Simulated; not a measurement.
# Cd2Ir4O8, r2SCAN: a self-consistent calculation at fixed positions

Program: an electronic-structure code (development build), plane waves with its own PAW datasets. The cell is a known structure type with other elements put in, at an estimated volume. It was generated, and needn't be a real material.

## Input

Lengths are in Å, energies in eV and positions fractional. Keys for the starting density, mixing and convergence are left out.

```yaml
crystal:
  lattice:
    - [0.0, 4.42670542, 4.42670542]
    - [4.42670542, 0.0, 4.42670542]
    - [4.42670542, 4.42670542, 0.0]
  atoms:
    - { symbol: Cd, position: [0.0, 0.0, 0.0] }
    - { symbol: Cd, position: [0.25, 0.25, 0.25] }
    - { symbol: Ir, position: [0.625, 0.625, 0.625] }
    - { symbol: Ir, position: [0.125, 0.625, 0.625] }
    - { symbol: Ir, position: [0.625, 0.625, 0.125] }
    - { symbol: Ir, position: [0.625, 0.125, 0.625] }
    - { symbol: O, position: [0.3912, 0.3912, 0.3912] }
    - { symbol: O, position: [0.4236, 0.8588, 0.8588] }
    - { symbol: O, position: [0.3912, 0.3912, 0.8264] }
    - { symbol: O, position: [0.8588, 0.4236, 0.8588] }
    - { symbol: O, position: [0.8264, 0.3912, 0.3912] }
    - { symbol: O, position: [0.8588, 0.8588, 0.8588] }
    - { symbol: O, position: [0.3912, 0.8264, 0.3912] }
    - { symbol: O, position: [0.8588, 0.8588, 0.4236] }
kpoints:
  mp_grid: { grid: [4, 4, 4], shift: [0.0, 0.0, 0.0] }
magnetization:
  spin_polarized: false
scf:
  occupations: { method: fermi_dirac }
  lower_state_search: "off"
hamiltonian:
  pseudopotentials: { kind: paw }
  xc: r2scan
basis:
  ecutwfc: 500
```

## Result

- Free energy: -68870.0629 eV per cell, -4919.2902 eV per atom (its zero depends on the PAW datasets)
- Energy extrapolated to zero smearing: -68870.0562 eV per cell
- Valence electrons: 156
- k-points at the start of the run: 8
- Spin: not polarised

Electrons near each atom are the smooth valence density's integral over a sphere (radii in Å: Cd 1.40, Ir 1.40, O 0.95). The spheres may overlap, only waves up to 11 Å⁻¹ are summed, and the values aren't ionic charges.

| Atom | Electrons |
|---|---|
| Cd 1 | 18.80 |
| Cd 2 | 18.80 |
| Ir 3 | 16.24 |
| Ir 4 | 16.24 |
| Ir 5 | 16.24 |
| Ir 6 | 16.24 |
| O 7 | 5.74 |
| O 8 | 5.74 |
| O 9 | 5.74 |
| O 10 | 5.74 |
| O 11 | 5.74 |
| O 12 | 5.74 |
| O 13 | 5.74 |
| O 14 | 5.74 |

Long-wave Fourier components of the smooth valence density, as its integral over the cell times exp(-iG·r), in electrons:

| h k l | d, Å | Re | Im |
|---|---|---|---|
| 0 0 1 | 5.112 | -7.18 | 7.18 |
| 0 1 0 | 5.112 | -7.18 | 7.18 |
| 1 0 0 | 5.112 | -7.18 | 7.18 |
| 1 1 1 | 5.112 | -7.18 | -7.18 |
| 0 1 -1 | 3.130 | 29.0 | 0.00 |
| 1 0 -1 | 3.130 | 29.0 | 0.00 |
| 1 1 2 | 3.130 | 29.0 | 0.00 |
| 1 2 1 | 3.130 | 29.0 | 0.00 |
| 1 -1 0 | 3.130 | 29.0 | 0.00 |
| 2 1 1 | 3.130 | 29.0 | 0.00 |
| 0 1 2 | 2.669 | 23.7 | 23.7 |
| 0 2 1 | 2.669 | 23.7 | 23.7 |
| 1 0 2 | 2.669 | 23.7 | 23.7 |
| 1 1 -1 | 2.669 | 23.7 | -23.7 |

This state isn't known to be the ground state.
